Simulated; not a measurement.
# InF6Nd, PBE: a self-consistent calculation at fixed positions

Program: an electronic-structure code (development build), plane waves with its own PAW datasets. The cell is a known structure type with other elements put in, then strained and with its atoms displaced. It was generated, and needn't be a real material.

## Input

Lengths are in Å, energies in eV and positions fractional. Keys for the starting density, mixing and convergence are left out.

```yaml
crystal:
  lattice:
    - [3.671322, 2.126013, 2.406229]
    - [-3.688165, 2.139097, 2.42038]
    - [0.00291, -4.268125, 2.415966]
  atoms:
    - { symbol: In, position: [0.976291, 0.004956, 0.984922] }
    - { symbol: F, position: [0.214107, 0.32998, 0.910946] }
    - { symbol: F, position: [0.936688, 0.257316, 0.329874] }
    - { symbol: F, position: [0.331064, 0.938182, 0.243642] }
    - { symbol: F, position: [0.74984, 0.682049, 0.085936] }
    - { symbol: F, position: [0.078299, 0.777963, 0.667915] }
    - { symbol: F, position: [0.673524, 0.078949, 0.757672] }
    - { symbol: Nd, position: [0.485408, 0.504089, 0.50628] }
kpoints:
  mp_grid: { grid: [4, 4, 4], shift: [0.5, 0.5, 0.0] }
magnetization:
  spin_polarized: false
scf:
  occupations: { method: cold, width: 0.1133 }
  lower_state_search: "off"
hamiltonian:
  pseudopotentials: { kind: paw }
  xc: pbe
basis:
  ecutwfc: 420
```

## Result

- Free energy: -17782.6319 eV per cell, -2222.8290 eV per atom (its zero depends on the PAW datasets)
- Energy extrapolated to zero smearing: -17782.5824 eV per cell
- Valence electrons: 69
- k-points at the start of the run: 32
- Spin: not polarised

Electrons near each atom are the smooth valence density's integral over a sphere (radii in Å: In 1.40, F 0.96, Nd 1.40). The spheres may overlap, only waves up to 11 Å⁻¹ are summed, and the values aren't ionic charges.

| Atom | Electrons |
|---|---|
| In 1 | 12.53 |
| F 2 | 6.74 |
| F 3 | 6.72 |
| F 4 | 6.69 |
| F 5 | 6.73 |
| F 6 | 6.74 |
| F 7 | 6.79 |
| Nd 8 | 11.05 |

Long-wave Fourier components of the smooth valence density, as its integral over the cell times exp(-iG·r), in electrons:

| h k l | d, Å | Re | Im |
|---|---|---|---|
| 0 1 0 | 4.799 | 7.07 | -0.56 |
| 0 0 1 | 4.798 | 5.61 | 1.35 |
| 1 0 0 | 4.774 | 7.26 | 0.25 |
| 0 1 -1 | 3.697 | 11.7 | -1.42 |
| 1 0 -1 | 3.686 | 11.9 | 1.41 |
| 1 -1 0 | 3.680 | 12.2 | 3.33 |
| 0 1 1 | 3.153 | 10.7 | 0.78 |
| 1 1 0 | 3.151 | 8.80 | -0.26 |
| 1 0 1 | 3.147 | 10.4 | 3.31 |
| 1 1 -1 | 2.926 | 10.8 | -2.57 |
| 1 -1 1 | 2.920 | 9.36 | 2.78 |
| 1 -1 -1 | 2.920 | 11.1 | 1.04 |
| 1 1 1 | 2.414 | -27.2 | 2.52 |
| 0 2 0 | 2.399 | 2.00 | 1.22 |

This state isn't known to be the ground state.
